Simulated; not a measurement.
# TbBi2ClO4, a composed functional: a self-consistent calculation at fixed positions

Program: an electronic-structure code (development build), plane waves with its own PAW datasets. The cell is strained, with displaced atoms. It was generated, and needn't be a real material.

## Input

Lengths are in Å, energies in eV and positions fractional. Keys for the starting density, mixing and convergence are left out.

```yaml
crystal:
  lattice:
    - [3.775118, -0.029025, -0.10703]
    - [-0.029025, 3.872151, -0.002094]
    - [-0.246956, -0.004831, 8.566434]
  atoms:
    - { symbol: Tb, position: [0.983473, 0.995567, 0.003625] }
    - { symbol: Bi, position: [0.483253, 0.490581, 0.714453] }
    - { symbol: Bi, position: [0.48919, 0.513323, 0.276452] }
    - { symbol: Cl, position: [0.995433, 0.990563, 0.508962] }
    - { symbol: O, position: [0.541424, 0.004096, 0.848302] }
    - { symbol: O, position: [0.999022, 0.488306, 0.852934] }
    - { symbol: O, position: [0.531575, 0.999719, 0.16312] }
    - { symbol: O, position: [0.978475, 0.477826, 0.14804] }
kpoints:
  mp_grid: { grid: [5, 5, 2], shift: [0.5, 0.0, 0.5] }
magnetization:
  spin_polarized: false
scf:
  occupations: { method: fermi_dirac }
  lower_state_search: "off"
hamiltonian:
  pseudopotentials: { kind: paw }
  xc: { exchange: { rpw86: 0.78, slater: 0.22 }, correlation: pbe }
basis:
  ecutwfc: 420
```

## Result

- Free energy: -38027.2982 eV per cell, -4753.4123 eV per atom (its zero depends on the PAW datasets)
- Energy extrapolated to zero smearing: -38026.9736 eV per cell
- Valence electrons: 80
- k-points at the start of the run: 25
- Spin: not polarised

Electrons near each atom are the smooth valence density's integral over a sphere (radii in Å: Tb 1.40, Bi 1.40, Cl 1.28, O 0.95). The spheres may overlap, only waves up to 11 Å⁻¹ are summed, and the values aren't ionic charges.

| Atom | Electrons |
|---|---|
| Tb 1 | 17.16 |
| Bi 2 | 12.74 |
| Bi 3 | 12.86 |
| Cl 4 | 6.20 |
| O 5 | 5.73 |
| O 6 | 5.70 |
| O 7 | 5.75 |
| O 8 | 5.74 |

Long-wave Fourier components of the smooth valence density, as its integral over the cell times exp(-iG·r), in electrons:

| h k l | d, Å | Re | Im |
|---|---|---|---|
| 0 0 1 | 8.556 | 19.3 | -0.42 |
| 0 0 2 | 4.278 | -6.97 | -1.97 |
| 0 1 0 | 3.872 | -0.94 | -0.31 |
| 1 0 0 | 3.770 | -0.76 | 2.89 |
| 0 1 -1 | 3.530 | 10.8 | -0.41 |
| 1 0 -1 | 3.525 | 12.2 | 2.83 |
| 0 1 1 | 3.525 | 13.0 | -0.77 |
| 1 0 1 | 3.380 | 13.3 | 3.45 |
| 1 0 -2 | 2.912 | 29.4 | 1.76 |
| 0 1 -2 | 2.873 | 27.7 | 0.53 |
| 0 1 2 | 2.868 | 26.7 | 0.71 |
| 0 0 3 | 2.852 | -0.57 | 1.50 |
| 1 0 2 | 2.752 | 27.9 | 1.13 |
| 1 -1 0 | 2.722 | 11.0 | 4.25 |

This state isn't known to be the ground state.
